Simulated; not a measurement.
# Cu4Ga4Se8, a composed functional +U: a self-consistent calculation at fixed positions

Program: an electronic-structure code (development build), plane waves with its own PAW datasets. The cell is a slab in vacuum. It was generated, and needn't be a real material.

## Input

Lengths are in Å, energies in eV and positions fractional. Keys for the starting density, mixing and convergence are left out.

```yaml
crystal:
  lattice:
    - [6.97877, 0.0, 0.0]
    - [-2.404881, -5.296301, 0.0]
    - [0.0, 0.0, 26.48287086]
  atoms:
    - { symbol: Cu, position: [0.620334, 0.808365, 0.46790146], spin: 1.0 }
    - { symbol: Cu, position: [0.186602, 0.58601, 0.6499837], spin: 1.0 }
    - { symbol: Cu, position: [0.499782, 0.725139, 0.32096218], spin: 1.0 }
    - { symbol: Cu, position: [0.017294, 0.540013, 0.51236282], spin: 1.0 }
    - { symbol: Ga, position: [0.867935, 0.417901, 0.3727345] }
    - { symbol: Ga, position: [0.404625, 0.146642, 0.55542849] }
    - { symbol: Ga, position: [0.254048, 0.133235, 0.41209675] }
    - { symbol: Ga, position: [0.793702, 0.874325, 0.60149414] }
    - { symbol: Se, position: [0.321169, 0.911009, 0.48899788] }
    - { symbol: Se, position: [0.856667, 0.633803, 0.67903782] }
    - { symbol: Se, position: [0.914107, 0.199416, 0.44308902] }
    - { symbol: Se, position: [0.47711, 0.939091, 0.62280404] }
    - { symbol: Se, position: [0.548576, 0.511474, 0.39075115] }
    - { symbol: Se, position: [0.121391, 0.297733, 0.58269845] }
    - { symbol: Se, position: [0.159735, 0.795609, 0.34082599] }
    - { symbol: Se, position: [0.719875, 0.5886, 0.54028513] }
kpoints:
  mp_grid: { grid: [3, 4, 1], shift: [0.5, 0.5, 0.0] }
magnetization:
  spin_polarized: true
scf:
  occupations: { method: fermi_dirac }
hamiltonian:
  pseudopotentials: { kind: paw }
  xc: { exchange: slater, correlation: none }
  hubbard:
    projectors: all-electron-ortho-atomic
    sites: [{ species: Cu, l: d, u_eff: 5.83 }]
efield:
  axis: 3
  dipole_correction: true
  amplitude: 0.235
basis:
  ecutwfc: 420
```

## Result

- Free energy: -82864.9709 eV per cell, -5179.0607 eV per atom (its zero depends on the PAW datasets)
- Energy extrapolated to zero smearing: -82864.8918 eV per cell
- Valence electrons: 256
- k-points at the start of the run: 6
- Spin: collinear

Electrons near each atom are the smooth valence density's integral over a sphere (radii in Å: Cu 1.40, Ga 1.40, Se 1.40). The spheres may overlap, only waves up to 11 Å⁻¹ are summed, and the values aren't ionic charges. The spin moments are the program's own, from other spheres that don't overlap.

| Atom | Electrons | Spin moment, μB |
|---|---|---|
| Cu 1 | 18.47 | 0.00 |
| Cu 2 | 18.46 | 0.04 |
| Cu 3 | 18.20 | 0.00 |
| Cu 4 | 18.58 | 0.00 |
| Ga 5 | 11.95 | -0.04 |
| Ga 6 | 12.31 | 0.00 |
| Ga 7 | 11.91 | -0.01 |
| Ga 8 | 12.11 | -0.01 |
| Se 9 | 15.22 | 0.00 |
| Se 10 | 14.69 | 0.36 |
| Se 11 | 14.98 | -0.02 |
| Se 12 | 15.07 | 0.03 |
| Se 13 | 15.05 | -0.02 |
| Se 14 | 14.94 | 0.01 |
| Se 15 | 14.89 | -0.01 |
| Se 16 | 15.16 | 0.01 |

Long-wave Fourier components of the smooth valence density, as its integral over the cell times exp(-iG·r), in electrons:

| h k l | d, Å | Re | Im |
|---|---|---|---|
| 0 0 1 | 26.483 | -198 | -0.87 |
| 0 0 2 | 13.241 | 72.9 | -1.94 |
| 0 0 3 | 8.828 | 24.3 | 6.68 |
| 0 0 4 | 6.621 | -39.2 | -7.62 |
| 1 0 0 | 6.354 | -2.38 | -4.50 |
| 1 0 1 | 6.179 | -0.92 | 20.8 |
| 1 0 -1 | 6.179 | 2.78 | -17.9 |
| 1 0 2 | 5.729 | -1.65 | -10.8 |
| 1 0 -2 | 5.729 | 5.35 | 22.6 |
| 0 0 5 | 5.297 | -1.44 | 1.96 |
| 0 1 0 | 5.296 | -21.6 | 49.6 |
| 1 -1 0 | 5.282 | -21.0 | 7.92 |
| 0 1 1 | 5.194 | 11.3 | -29.6 |
| 0 1 -1 | 5.194 | 10.0 | -23.2 |

This state isn't known to be the ground state.
